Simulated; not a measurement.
# Ni5Nd, PBE: a self-consistent calculation at fixed positions

Program: an electronic-structure code (development build), plane waves with its own PAW datasets. The cell is strained, with displaced atoms. It was generated, and needn't be a real material.

## Input

Lengths are in Å, energies in eV and positions fractional. Keys for the starting density, mixing and convergence are left out.

```yaml
crystal:
  lattice:
    - [4.945518, 0.005925, 0.064889]
    - [-2.467628, 4.310194, -0.070739]
    - [0.052722, -0.035928, 4.107841]
  atoms:
    - { symbol: Ni, position: [0.281958, 0.639254, 0.97928] }
    - { symbol: Ni, position: [0.706217, 0.319362, 0.00871] }
    - { symbol: Ni, position: [0.521465, 0.009267, 0.47852] }
    - { symbol: Ni, position: [0.476317, 0.469087, 0.456118] }
    - { symbol: Ni, position: [0.023463, 0.479519, 0.437821] }
    - { symbol: Nd, position: [0.941209, 0.952991, 0.987755] }
kpoints:
  mp_grid: { grid: [4, 4, 5], shift: [0.5, 0.0, 0.5] }
magnetization:
  spin_polarized: false
scf:
  occupations: { method: fermi_dirac }
  lower_state_search: "off"
hamiltonian:
  pseudopotentials: { kind: paw }
  xc: pbe
basis:
  ecutwfc: 420
```

## Result

- Free energy: -36529.0489 eV per cell, -6088.1748 eV per atom (its zero depends on the PAW datasets)
- Energy extrapolated to zero smearing: -36528.6818 eV per cell
- Valence electrons: 104
- k-points at the start of the run: 40
- Spin: not polarised

Electrons near each atom are the smooth valence density's integral over a sphere (radii in Å: Ni 1.38, Nd 1.40). The spheres may overlap, only waves up to 11 Å⁻¹ are summed, and the values aren't ionic charges.

| Atom | Electrons |
|---|---|
| Ni 1 | 17.88 |
| Ni 2 | 17.90 |
| Ni 3 | 17.75 |
| Ni 4 | 17.72 |
| Ni 5 | 18.01 |
| Nd 6 | 11.61 |

Long-wave Fourier components of the smooth valence density, as the integral over the cell of the density times exp(-iG·r), in electrons:

| h k l | d, Å | Re | Im |
|---|---|---|---|
| 0 1 0 | 4.313 | -22.8 | -5.36 |
| 1 0 0 | 4.295 | -14.1 | 0.61 |
| 1 -1 0 | 4.285 | -27.2 | 7.45 |
| 0 0 1 | 4.106 | -4.62 | -10.3 |
| 1 -1 1 | 3.012 | -0.29 | 1.38 |
| 0 1 -1 | 3.001 | 7.36 | -1.75 |
| 1 0 1 | 2.989 | 14.8 | 4.84 |
| 0 1 1 | 2.948 | -0.06 | 11.4 |
| 1 0 -1 | 2.948 | 12.2 | 3.46 |
| 1 -1 -1 | 2.919 | 0.57 | -4.72 |
| 1 1 0 | 2.488 | 14.0 | 13.6 |
| 1 -2 0 | 2.482 | 15.2 | -8.06 |
| 2 -1 0 | 2.472 | 14.0 | 2.10 |
| 0 2 0 | 2.156 | 25.9 | 5.36 |

This state isn't known to be the ground state. Spin polarisation was switched off, and a magnetic state may lie much lower.
